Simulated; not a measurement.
# Se6Ga4, a composed functional: a self-consistent calculation at fixed positions

Program: an electronic-structure code (development build), plane waves with its own PAW datasets. The cell is strained, with displaced atoms. It was generated, and needn't be a real material.

## Input

Lengths are in Å, energies in eV and positions fractional. Keys for the starting density, mixing and convergence are left out.

```yaml
crystal:
  lattice:
    - [-6.73674, 0.017114, -0.009055]
    - [2.111442, -6.36131, 0.013151]
    - [3.376289, -0.018068, 5.977372]
  atoms:
    - { symbol: Se, position: [0.906231, 0.860717, 0.516766] }
    - { symbol: Se, position: [0.416896, 0.374122, 0.507354] }
    - { symbol: Se, position: [0.560108, 0.896392, 0.839039] }
    - { symbol: Se, position: [0.730132, 0.381288, 0.147794] }
    - { symbol: Ga, position: [0.264646, 0.978742, 0.495859] }
    - { symbol: Ga, position: [0.767347, 0.48941, 0.493916] }
    - { symbol: Ga, position: [0.58318, 0.012358, 0.140617] }
    - { symbol: Ga, position: [0.406009, 0.483621, 0.835469] }
    - { symbol: Se, position: [0.18333, 0.876378, 0.118508] }
    - { symbol: Se, position: [0.990192, 0.33202, 0.824765] }
kpoints:
  mp_grid: { grid: [3, 3, 3], shift: [0.0, 0.5, 0.0] }
magnetization:
  spin_polarized: false
scf:
  occupations: { method: fermi_dirac }
  lower_state_search: "off"
hamiltonian:
  pseudopotentials: { kind: paw }
  xc:
    exchange: { pbe: { weight: 1.0, kappa: 1.065, mu: 0.2623 } }
    correlation: lda
basis:
  ecutwfc: 420
```

## Result

- Free energy: -48563.9693 eV per cell, -4856.3969 eV per atom (its zero depends on the PAW datasets)
- Energy extrapolated to zero smearing: -48563.9682 eV per cell
- Valence electrons: 148
- k-points at the start of the run: 14
- Spin: not polarised

Electrons near each atom are the smooth valence density's integral over a sphere (radii in Å: Se 1.40, Ga 1.40). The spheres may overlap, only waves up to 11 Å⁻¹ are summed, and the values aren't ionic charges.

| Atom | Electrons |
|---|---|
| Se 1 | 15.13 |
| Se 2 | 15.20 |
| Se 3 | 15.23 |
| Se 4 | 15.16 |
| Ga 5 | 12.13 |
| Ga 6 | 12.34 |
| Ga 7 | 12.20 |
| Ga 8 | 11.94 |
| Se 9 | 14.98 |
| Se 10 | 15.02 |

Long-wave Fourier components of the smooth valence density, as the integral over the cell of the density times exp(-iG·r), in electrons:

| h k l | d, Å | Re | Im |
|---|---|---|---|
| 0 1 0 | 6.356 | 3.11 | -4.02 |
| 0 0 1 | 5.973 | -5.08 | 6.13 |
| 1 0 -1 | 5.637 | -14.6 | 2.37 |
| 1 0 0 | 5.630 | -14.4 | 7.17 |
| 1 -1 -1 | 4.969 | 0.08 | 14.8 |
| 1 -1 0 | 4.954 | -5.65 | -19.9 |
| 0 1 1 | 4.359 | 8.29 | -14.1 |
| 0 1 -1 | 4.346 | 3.63 | 10.2 |
| 1 1 0 | 3.731 | 7.47 | -10.6 |
| 1 1 -1 | 3.728 | -0.17 | 4.76 |
| 1 0 -2 | 3.381 | -2.40 | -0.67 |
| 1 0 1 | 3.377 | -1.35 | 0.63 |
| 2 -1 -1 | 3.306 | -0.64 | -3.31 |
| 1 -1 -2 | 3.222 | 59.3 | -47.8 |

This state isn't known to be the ground state.
